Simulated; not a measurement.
# Mn2Ti2O6, PBE +U: a self-consistent calculation at fixed positions

Program: an electronic-structure code (development build), plane waves with its own PAW datasets. The cell is a known structure type with other elements put in, at an estimated volume. It was generated, and needn't be a real material.

## Input

Lengths are in Å, energies in eV and positions fractional. Keys for the starting density, mixing and convergence are left out.

```yaml
crystal:
  lattice:
    - [3.53951076, 0.0, 0.0]
    - [0.0, 3.53951076, 0.0]
    - [0.0, 0.0, 7.07902152]
  atoms:
    - { symbol: Mn, position: [0.0, 0.0, 0.0] }
    - { symbol: Mn, position: [0.0, 0.0, 0.5] }
    - { symbol: Ti, position: [0.5, 0.5, 0.25] }
    - { symbol: Ti, position: [0.5, 0.5, 0.75] }
    - { symbol: O, position: [0.0, 0.0, 0.25] }
    - { symbol: O, position: [0.0, 0.0, 0.75] }
    - { symbol: O, position: [0.5, 0.0, 0.0] }
    - { symbol: O, position: [0.5, 0.0, 0.5] }
    - { symbol: O, position: [0.0, 0.5, 0.0] }
    - { symbol: O, position: [0.0, 0.5, 0.5] }
kpoints:
  mp_grid: { grid: [5, 5, 3], shift: [0.0, 0.0, 0.0] }
magnetization:
  spin_polarized: true
scf:
  occupations: { method: fermi_dirac, width: 0.0724 }
hamiltonian:
  pseudopotentials: { kind: paw }
  xc: pbe
  hubbard:
    projectors: all-electron-ortho-atomic
    sites:
      - { species: Mn, l: d, u_eff: 4.56 }
      - { species: Ti, l: d, u_eff: 1.3 }
      - { species: O, l: p, u_eff: 0.0 }
    v: [{ species: [Mn, O], l: [d, p], v: 0.8, r_cut: 2.124 }]
basis:
  ecutwfc: 420
```

## Result

- Free energy: -16193.8785 eV per cell, -1619.3878 eV per atom (its zero depends on the PAW datasets)
- Energy extrapolated to zero smearing: -16193.8475 eV per cell
- Valence electrons: 90
- k-points at the start of the run: 12
- Spin: collinear
- Total spin moment of the cell: about 3.4 μB

Electrons near each atom are the smooth valence density's integral over a sphere (radii in Å: Mn 1.40, Ti 1.40, O 0.95). The spheres may overlap, only waves up to 11 Å⁻¹ are summed, and the values aren't ionic charges. The spin moments are the program's own, from other spheres that don't overlap.

| Atom | Electrons | Spin moment, μB |
|---|---|---|
| Mn 1 | 17.74 | 2.57 |
| Mn 2 | 17.74 | 2.57 |
| Ti 3 | 10.55 | -1.31 |
| Ti 4 | 10.55 | -1.31 |
| O 5 | 5.89 | 0.05 |
| O 6 | 5.89 | 0.05 |
| O 7 | 5.89 | 0.05 |
| O 8 | 5.89 | 0.05 |
| O 9 | 5.89 | 0.05 |
| O 10 | 5.89 | 0.05 |

Long-wave Fourier components of the smooth valence density, as the integral over the cell of the density times exp(-iG·r), in electrons:

| h k l | d, Å | Re | Im |
|---|---|---|---|
| 0 0 2 | 3.539 | 15.9 | 0.00 |
| 0 1 0 | 3.539 | 15.9 | 0.00 |
| 1 0 0 | 3.539 | 15.9 | 0.00 |
| 0 1 2 | 2.503 | 22.7 | 0.00 |
| 0 1 -2 | 2.503 | 22.7 | 0.00 |
| 1 0 2 | 2.503 | 22.7 | 0.00 |
| 1 0 -2 | 2.503 | 22.7 | 0.00 |
| 1 1 0 | 2.503 | 22.7 | 0.00 |
| 1 -1 0 | 2.503 | 22.7 | 0.00 |
| 1 1 2 | 2.043 | -13.6 | 0.00 |
| 1 1 -2 | 2.043 | -13.6 | 0.00 |
| 1 -1 2 | 2.043 | -13.6 | 0.00 |
| 1 -1 -2 | 2.043 | -13.6 | 0.00 |
| 0 0 4 | 1.770 | 36.7 | 0.00 |

This state isn't known to be the ground state.
